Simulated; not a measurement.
# TeCu2Gd2O5F, PBE: a self-consistent calculation at fixed positions

Program: an electronic-structure code (development build), plane waves with its own PAW datasets. The cell is a crystal's, with a point defect. It was generated, and needn't be a real material.

## Input

Lengths are in Å, energies in eV and positions fractional. Keys for the starting density, mixing and convergence are left out.

```yaml
crystal:
  lattice:
    - [3.015268, 4.686585, 0.02808]
    - [3.068163, -4.721376, -0.000231]
    - [2.522202, -0.032315, -5.746974]
  atoms:
    - { symbol: Te, position: [0.034847, 0.014852, 0.004902] }
    - { symbol: Cu, position: [0.639358, 0.339708, 0.043721] }
    - { symbol: Cu, position: [0.335272, 0.672868, 0.973026] }
    - { symbol: Gd, position: [0.19899, 0.769112, 0.499962] }
    - { symbol: Gd, position: [0.781344, 0.170051, 0.492147] }
    - { symbol: O, position: [0.3117, 0.019656, 0.794175] }
    - { symbol: O, position: [0.976271, 0.63367, 0.195253] }
    - { symbol: O, position: [0.596642, 0.95265, 0.240955] }
    - { symbol: O, position: [0.045077, 0.348816, 0.805545] }
    - { symbol: O, position: [0.768678, 0.732021, 0.822299] }
    - { symbol: F, position: [0.217969, 0.239896, 0.161731] }
kpoints:
  mp_grid: { grid: [4, 4, 3], shift: [0.5, 0.5, 0.5] }
magnetization:
  spin_polarized: false
scf:
  occupations: { method: fermi_dirac }
  lower_state_search: "off"
hamiltonian:
  pseudopotentials: { kind: paw }
  xc: pbe
basis:
  ecutwfc: 420
```

## Result

- Free energy: -42524.7932 eV per cell, -3865.8903 eV per atom (its zero depends on the PAW datasets)
- Energy extrapolated to zero smearing: -42523.9367 eV per cell
- Valence electrons: 127
- k-points at the start of the run: 24
- Spin: not polarised

Electrons near each atom are the smooth valence density's integral over a sphere (radii in Å: Te 1.40, Cu 1.40, Gd 1.40, O 0.95, F 0.96). The spheres may overlap, only waves up to 11 Å⁻¹ are summed, and the values aren't ionic charges.

| Atom | Electrons |
|---|---|
| Te 1 | 14.94 |
| Cu 2 | 18.44 |
| Cu 3 | 18.45 |
| Gd 4 | 16.00 |
| Gd 5 | 15.87 |
| O 6 | 5.82 |
| O 7 | 5.66 |
| O 8 | 5.65 |
| O 9 | 5.66 |
| O 10 | 5.54 |
| F 11 | 6.83 |

Long-wave Fourier components of the smooth valence density, as its integral over the cell times exp(-iG·r), in electrons:

| h k l | d, Å | Re | Im |
|---|---|---|---|
| 0 0 1 | 5.758 | 28.9 | -3.62 |
| 0 1 0 | 4.817 | 7.42 | 0.97 |
| 1 0 0 | 4.784 | 5.69 | -7.05 |
| 1 -1 0 | 4.704 | -23.2 | -0.86 |
| 0 1 1 | 4.551 | -20.0 | -3.02 |
| 1 0 1 | 4.502 | -3.69 | -4.25 |
| 1 -1 -1 | 3.654 | 25.5 | -8.50 |
| 1 -1 1 | 3.632 | 17.2 | -3.67 |
| 0 1 -1 | 3.191 | -5.85 | -2.40 |
| 1 0 -1 | 3.188 | -15.5 | -8.59 |
| 1 1 1 | 3.028 | 18.7 | -8.53 |
| 0 1 2 | 2.965 | -14.4 | 4.19 |
| 1 0 2 | 2.945 | 1.16 | -1.98 |
| 0 0 2 | 2.879 | 34.9 | -1.78 |

This state isn't known to be the ground state.
